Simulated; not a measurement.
# YOs2Si2, PBE with spin-orbit coupling: a self-consistent calculation at fixed positions

Program: an electronic-structure code (development build), plane waves with its own PAW datasets. The cell is a known structure type with other elements put in, at an estimated volume. It was generated, and needn't be a real material.

## Input

Lengths are in Å, energies in eV and positions fractional. Keys for the starting density, mixing and convergence are left out.

```yaml
crystal:
  lattice:
    - [0.0, 4.179981, 0.0]
    - [4.179981, 0.0, 0.0]
    - [2.08999, 2.08999, -4.796411]
  atoms:
    - { symbol: "Y", position: [0.0, 0.0, 0.0] }
    - { symbol: Os, position: [0.75, 0.25, 0.5] }
    - { symbol: Os, position: [0.25, 0.75, 0.5] }
    - { symbol: Si, position: [0.375, 0.375, 0.25] }
    - { symbol: Si, position: [0.625, 0.625, 0.75] }
kpoints:
  mp_grid: { grid: [5, 5, 4], shift: [0.0, 0.0, 0.0] }
magnetization:
  noncollinear: true
  spin_orbit: true
scf:
  occupations: { method: fermi_dirac }
hamiltonian:
  pseudopotentials: { kind: paw_fr }
  xc: pbe
basis:
  ecutwfc: 420
```

## Result

- Free energy: -27952.2014 eV per cell, -5590.4403 eV per atom (its zero depends on the PAW datasets)
- Energy extrapolated to zero smearing: -27952.1522 eV per cell
- Valence electrons: 51
- k-points at the start of the run: 33
- Spin: spinor wavefunctions, with every site's spin moment under 0.01 μB

Electrons near each atom are the smooth valence density's integral over a sphere (radii in Å: Y 1.40, Os 1.40, Si 1.40). The spheres may overlap, only waves up to 11 Å⁻¹ are summed, and the values aren't ionic charges.

| Atom | Electrons |
|---|---|
| Y 1 | 8.87 |
| Os 2 | 15.10 |
| Os 3 | 15.10 |
| Si 4 | 4.09 |
| Si 5 | 4.09 |

Long-wave Fourier components of the smooth valence density, as its integral over the cell times exp(-iG·r), in electrons:

| h k l | d, Å | Re | Im |
|---|---|---|---|
| 0 0 1 | 4.796 | -17.6 | 0.00 |
| 0 1 0 | 3.832 | 4.07 | 0.00 |
| 0 1 1 | 3.832 | 4.07 | 0.00 |
| 1 0 0 | 3.832 | 4.07 | 0.00 |
| 1 0 1 | 3.832 | 4.07 | 0.00 |
| 1 1 1 | 2.956 | -10.7 | 0.00 |
| 1 -1 0 | 2.956 | -10.7 | 0.00 |
| 0 1 2 | 2.540 | 5.07 | 0.00 |
| 0 1 -1 | 2.540 | 5.07 | 0.00 |
| 1 0 2 | 2.540 | 5.07 | 0.00 |
| 1 0 -1 | 2.540 | 5.07 | 0.00 |
| 1 -1 1 | 2.516 | 18.8 | 0.00 |
| 1 -1 -1 | 2.516 | 18.8 | 0.00 |
| 1 1 0 | 2.516 | 18.8 | 0.00 |

This state isn't known to be the ground state.
